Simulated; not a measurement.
# Cu2Si2Gd, PBE: a self-consistent calculation at fixed positions

Program: an electronic-structure code (development build), plane waves with its own PAW datasets. The cell is strained, with displaced atoms. It was generated, and needn't be a real material.

## Input

Lengths are in Å, energies in eV and positions fractional. Keys for the starting density, mixing and convergence are left out.

```yaml
crystal:
  lattice:
    - [-0.10441, 3.996441, -0.021746]
    - [3.975016, -0.10441, -0.036382]
    - [1.981652, 1.973719, -5.066183]
  atoms:
    - { symbol: Cu, position: [0.754002, 0.239104, 0.523295] }
    - { symbol: Cu, position: [0.254545, 0.75919, 0.504446] }
    - { symbol: Si, position: [0.38999, 0.398702, 0.248698] }
    - { symbol: Si, position: [0.628599, 0.652785, 0.721251] }
    - { symbol: Gd, position: [0.01465, 0.998196, 0.981365] }
kpoints:
  mp_grid: { grid: [5, 5, 4], shift: [0.0, 0.5, 0.5] }
magnetization:
  spin_polarized: true
scf:
  occupations: { method: fermi_dirac }
hamiltonian:
  pseudopotentials: { kind: paw }
  xc: pbe
basis:
  ecutwfc: 420
```

## Result

- Free energy: -23856.6193 eV per cell, -4771.3239 eV per atom (its zero depends on the PAW datasets)
- Energy extrapolated to zero smearing: -23856.5981 eV per cell
- Valence electrons: 64
- k-points at the start of the run: 50
- Spin: collinear
- Total spin moment of the cell: about 7.0 μB

Electrons near each atom are the smooth valence density's integral over a sphere (radii in Å: Cu 1.40, Si 1.40, Gd 1.40). The spheres may overlap, only waves up to 11 Å⁻¹ are summed, and the values aren't ionic charges. The spin moments are the program's own, from other spheres that don't overlap.

| Atom | Electrons | Spin moment, μB |
|---|---|---|
| Cu 1 | 19.01 | 0.00 |
| Cu 2 | 18.99 | -0.01 |
| Si 3 | 3.50 | -0.02 |
| Si 4 | 3.82 | -0.01 |
| Gd 5 | 15.75 | 6.95 |

Long-wave Fourier components of the smooth valence density, as its integral over the cell times exp(-iG·r), in electrons:

| h k l | d, Å | Re | Im |
|---|---|---|---|
| 0 0 1 | 5.036 | -20.2 | 4.63 |
| 1 0 1 | 3.726 | 8.25 | 0.43 |
| 0 1 1 | 3.718 | 9.70 | 1.75 |
| 1 0 0 | 3.696 | 9.50 | -0.96 |
| 0 1 0 | 3.670 | 11.7 | 0.56 |
| 1 -1 0 | 2.892 | -16.7 | 0.11 |
| 1 1 1 | 2.744 | -16.7 | 3.17 |
| 0 1 2 | 2.588 | 8.32 | 2.48 |
| 1 0 2 | 2.584 | 13.1 | 0.79 |
| 1 0 -1 | 2.555 | 11.2 | -1.88 |
| 0 1 -1 | 2.540 | 6.39 | -1.48 |
| 0 0 2 | 2.518 | 33.3 | -2.80 |
| 1 -1 -1 | 2.514 | 35.0 | -0.46 |
| 1 -1 1 | 2.502 | 34.6 | -3.05 |

This state isn't known to be the ground state.
